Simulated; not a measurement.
# Se15SMo8, a composed functional: a self-consistent calculation at fixed positions

Program: an electronic-structure code (development build), plane waves with its own PAW datasets. The cell is a crystal's, with a point defect. It was generated, and needn't be a real material.

## Input

Lengths are in Å, energies in eV and positions fractional. Keys for the starting density, mixing and convergence are left out.

```yaml
crystal:
  lattice:
    - [10.041676, 5.772656, -0.051669]
    - [-3.305106, 5.699703, -0.061423]
    - [1.678401, 0.895242, 6.549557]
  atoms:
    - { symbol: Se, position: [0.119443, 0.996538, 0.25455] }
    - { symbol: Se, position: [0.126325, 0.493968, 0.253985] }
    - { symbol: Se, position: [0.375205, 0.746258, 0.2561] }
    - { symbol: S, position: [0.37352, 0.248918, 0.245113] }
    - { symbol: Se, position: [0.628706, 0.507377, 0.238756] }
    - { symbol: Se, position: [0.624802, 0.003103, 0.254365] }
    - { symbol: Se, position: [0.873083, 0.242662, 0.251973] }
    - { symbol: Se, position: [0.875374, 0.75876, 0.252392] }
    - { symbol: Mo, position: [0.08461, 0.250265, 0.008927] }
    - { symbol: Mo, position: [0.080448, 0.746775, 0.995779] }
    - { symbol: Mo, position: [0.331725, 0.001079, 0.003708] }
    - { symbol: Mo, position: [0.333917, 0.493726, 0.000186] }
    - { symbol: Mo, position: [0.580079, 0.748585, 0.999259] }
    - { symbol: Mo, position: [0.57974, 0.254846, 0.99736] }
    - { symbol: Mo, position: [0.830958, 0.491414, 0.998724] }
    - { symbol: Mo, position: [0.832159, 0.999773, 0.999228] }
    - { symbol: Se, position: [0.206376, 0.00078, 0.760128] }
    - { symbol: Se, position: [0.208408, 0.499412, 0.749238] }
    - { symbol: Se, position: [0.461817, 0.756337, 0.752013] }
    - { symbol: Se, position: [0.457228, 0.24015, 0.745889] }
    - { symbol: Se, position: [0.706251, 0.507576, 0.75386] }
    - { symbol: Se, position: [0.71394, 0.998444, 0.7521] }
    - { symbol: Se, position: [0.955595, 0.244074, 0.760127] }
    - { symbol: Se, position: [0.959604, 0.749104, 0.752424] }
kpoints:
  mp_grid: { grid: [2, 3, 3], shift: [0.0, 0.0, 0.5] }
magnetization:
  spin_polarized: false
scf:
  occupations: { method: fermi_dirac }
  lower_state_search: "off"
hamiltonian:
  pseudopotentials: { kind: paw }
  xc: { exchange: rpw86, correlation: vwn5 }
total_charge: 2
basis:
  ecutwfc: 420
```

## Result

- Free energy: -124436.8237 eV per cell, -5184.8677 eV per atom (its zero depends on the PAW datasets)
- Energy extrapolated to zero smearing: -124436.6710 eV per cell
- Valence electrons: 356
- k-points at the start of the run: 10
- Spin: not polarised

Electrons near each atom are the smooth valence density's integral over a sphere (radii in Å: Se 1.40, S 1.32, Mo 1.40). The spheres may overlap, only waves up to 11 Å⁻¹ are summed, and the values aren't ionic charges.

| Atom | Electrons |
|---|---|
| Se 1 | 15.17 |
| Se 2 | 15.17 |
| Se 3 | 15.14 |
| S 4 | 5.39 |
| Se 5 | 15.25 |
| Se 6 | 15.13 |
| Se 7 | 15.19 |
| Se 8 | 15.15 |
| Mo 9 | 12.82 |
| Mo 10 | 12.81 |
| Mo 11 | 12.76 |
| Mo 12 | 12.72 |
| Mo 13 | 12.85 |
| Mo 14 | 12.73 |
| Mo 15 | 12.81 |
| Mo 16 | 12.88 |
| Se 17 | 15.22 |
| Se 18 | 15.16 |
| Se 19 | 15.19 |
| Se 20 | 15.18 |
| Se 21 | 15.22 |
| Se 22 | 15.19 |
| Se 23 | 15.24 |
| Se 24 | 15.21 |

Long-wave Fourier components of the smooth valence density, as its integral over the cell times exp(-iG·r), in electrons:

| h k l | d, Å | Re | Im |
|---|---|---|---|
| 1 0 0 | 11.138 | 7.39 | 7.77 |
| 0 1 0 | 6.588 | 2.41 | 9.18 |
| 0 0 1 | 6.557 | 98.1 | 9.25 |
| 1 0 1 | 6.482 | 6.14 | -6.25 |
| 1 1 0 | 5.674 | 6.76 | -5.86 |
| 1 -1 0 | 5.666 | -3.44 | 8.26 |
| 2 0 0 | 5.569 | 0.23 | -8.88 |
| 1 0 -1 | 5.074 | -5.91 | 7.71 |
| 2 0 1 | 4.971 | -9.20 | -0.36 |
| 0 1 -1 | 4.691 | -9.01 | -2.15 |
| 1 -1 1 | 4.661 | 10.5 | 3.67 |
| 0 1 1 | 4.605 | 6.57 | -1.38 |
| 1 1 1 | 4.580 | -5.00 | -10.5 |
| 2 1 0 | 4.256 | -4.38 | 4.79 |

This state isn't known to be the ground state.
